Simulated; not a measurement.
# EuAs4H6, r2SCAN +U: a self-consistent calculation at fixed positions

Program: an electronic-structure code (development build), plane waves with its own PAW datasets. The cell is a known structure type with other elements put in, then strained and with its atoms displaced. It was generated, and needn't be a real material.

## Input

Lengths are in Å, energies in eV and positions fractional. Keys for the starting density, mixing and convergence are left out.

```yaml
crystal:
  lattice:
    - [6.636971, 0.011628, -0.015206]
    - [-3.308415, 5.704611, 0.048533]
    - [-0.008058, 0.025046, 3.522027]
  atoms:
    - { symbol: Eu, position: [0.98601, 0.991048, 0.931284] }
    - { symbol: As, position: [0.810038, 0.181366, 0.525315] }
    - { symbol: As, position: [0.386565, 0.201964, 0.484256] }
    - { symbol: As, position: [0.783664, 0.61784, 0.493582] }
    - { symbol: H, position: [0.511835, 0.472397, 0.978625] }
    - { symbol: H, position: [0.947963, 0.449427, 0.009603] }
    - { symbol: H, position: [0.550929, 0.079306, 0.026533] }
    - { symbol: As, position: [0.326564, 0.650461, 0.98316] }
    - { symbol: H, position: [0.22762, 0.797124, 0.492035] }
    - { symbol: H, position: [0.577969, 0.814165, 0.483174] }
    - { symbol: H, position: [0.218839, 0.414996, 0.543641] }
kpoints:
  mp_grid: { grid: [3, 3, 5], shift: [0.5, 0.5, 0.5] }
magnetization:
  spin_polarized: false
scf:
  occupations: { method: fermi_dirac }
hamiltonian:
  pseudopotentials: { kind: paw }
  xc: r2scan
  hubbard:
    projectors: all-electron-ortho-atomic
    sites: [{ species: As, l: p, u_eff: 4.15 }]
basis:
  ecutwfc: 500
```

## Result

- Free energy: -28306.8636 eV per cell, -2573.3512 eV per atom (its zero depends on the PAW datasets)
- Energy extrapolated to zero smearing: -28306.7742 eV per cell
- Valence electrons: 83
- k-points at the start of the run: 23
- Spin: not polarised

Electrons near each atom are the smooth valence density's integral over a sphere (radii in Å: Eu 1.40, As 1.40, H 0.66). The spheres may overlap, only waves up to 11 Å⁻¹ are summed, and the values aren't ionic charges.

| Atom | Electrons |
|---|---|
| Eu 1 | 14.99 |
| As 2 | 14.02 |
| As 3 | 13.92 |
| As 4 | 13.98 |
| H 5 | 0.51 |
| H 6 | 0.50 |
| H 7 | 0.49 |
| As 8 | 13.68 |
| H 9 | 0.54 |
| H 10 | 0.55 |
| H 11 | 0.57 |

Eigenvalues of the Hubbard occupation matrices (for one spin):

- As 2 4p: 0.45 0.56 0.60
- As 3 4p: 0.44 0.51 0.66
- As 4 4p: 0.44 0.52 0.67
- As 8 4p: 0.42 0.53 0.54

Long-wave Fourier components of the smooth valence density, as its integral over the cell times exp(-iG·r), in electrons:

| h k l | d, Å | Re | Im |
|---|---|---|---|
| 1 0 0 | 5.747 | 4.26 | 5.47 |
| 1 -1 0 | 5.729 | 9.67 | -0.81 |
| 0 1 0 | 5.710 | 4.96 | -3.87 |
| 0 0 1 | 3.522 | -12.0 | 6.02 |
| 2 -1 0 | 3.318 | 10.9 | 4.89 |
| 1 1 0 | 3.307 | 13.0 | 3.19 |
| 1 -2 0 | 3.297 | 10.3 | -1.11 |
| 0 1 1 | 3.017 | 2.33 | 22.6 |
| 1 -1 -1 | 3.015 | 5.32 | 16.4 |
| 1 0 1 | 3.007 | 4.58 | -14.2 |
| 1 0 -1 | 2.998 | 6.45 | -23.9 |
| 1 -1 1 | 2.985 | -1.91 | 20.6 |
| 0 1 -1 | 2.978 | 2.65 | 14.9 |
| 2 0 0 | 2.874 | -10.4 | 29.1 |

This state isn't known to be the ground state.
